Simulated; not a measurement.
# W4Zr2, r2SCAN with spin-orbit coupling: a self-consistent calculation at fixed positions

Program: an electronic-structure code (development build), plane waves with its own PAW datasets. The cell is a known structure type with other elements put in, at an estimated volume. It was generated, and needn't be a real material.

## Input

Lengths are in Å, energies in eV and positions fractional. Keys for the starting density, mixing and convergence are left out.

```yaml
crystal:
  lattice:
    - [0.0, 3.743107, 3.743107]
    - [3.743107, 0.0, 3.743107]
    - [3.743107, 3.743107, 0.0]
  atoms:
    - { symbol: W, position: [0.625, 0.625, 0.625], spin: 1, spin_axis: [0.70711, 0.70711, 0.0] }
    - { symbol: W, position: [0.125, 0.625, 0.625], spin: 1, spin_axis: [0.70711, 0.70711, 0.0] }
    - { symbol: W, position: [0.625, 0.625, 0.125], spin: 1, spin_axis: [0.70711, 0.70711, 0.0] }
    - { symbol: W, position: [0.625, 0.125, 0.625], spin: 1, spin_axis: [0.70711, 0.70711, 0.0] }
    - { symbol: Zr, position: [0.0, 0.0, 0.0] }
    - { symbol: Zr, position: [0.25, 0.25, 0.25] }
kpoints:
  mp_grid: { grid: [4, 4, 4], shift: [0.0, 0.0, 0.0] }
magnetization:
  noncollinear: true
  spin_orbit: true
scf:
  occupations: { method: gaussian, width: 0.0255 }
hamiltonian:
  pseudopotentials: { kind: paw_fr }
  xc: r2scan
basis:
  ecutwfc: 500
```

## Result

- Free energy: -49873.0742 eV per cell, -8312.1790 eV per atom (its zero depends on the PAW datasets)
- Energy extrapolated to zero smearing: -49873.0742 eV per cell
- Valence electrons: 80
- k-points at the start of the run: 18
- Spin: spinor wavefunctions, with every site's spin moment under 0.01 μB

Electrons near each atom are the smooth valence density's integral over a sphere (radii in Å: W 1.40, Zr 1.40). The spheres may overlap, only waves up to 11 Å⁻¹ are summed, and the values aren't ionic charges.

| Atom | Electrons |
|---|---|
| W 1 | 12.83 |
| W 2 | 12.83 |
| W 3 | 12.83 |
| W 4 | 12.83 |
| Zr 5 | 10.04 |
| Zr 6 | 10.04 |

Long-wave Fourier components of the smooth valence density, as its integral over the cell times exp(-iG·r), in electrons:

| h k l | d, Å | Re | Im |
|---|---|---|---|
| 0 1 0 | 4.322 | -6.02 | 6.02 |
| 1 0 0 | 4.322 | -6.02 | 6.02 |
| 1 1 1 | 4.322 | -6.02 | -6.02 |
| 0 0 1 | 4.322 | -6.02 | 6.02 |
| 1 -1 0 | 2.647 | 10.0 | 0.00 |
| 0 1 -1 | 2.647 | 10.0 | 0.00 |
| 1 0 -1 | 2.647 | 10.0 | 0.00 |
| 1 2 1 | 2.647 | 10.0 | 0.00 |
| 2 1 1 | 2.647 | 10.0 | 0.00 |
| 1 1 2 | 2.647 | 10.0 | 0.00 |
| 1 2 0 | 2.257 | 10.8 | 10.8 |
| 2 1 0 | 2.257 | 10.8 | 10.8 |
| 0 2 1 | 2.257 | 10.8 | 10.8 |
| 1 1 -1 | 2.257 | 10.8 | -10.8 |

This state isn't known to be the ground state.
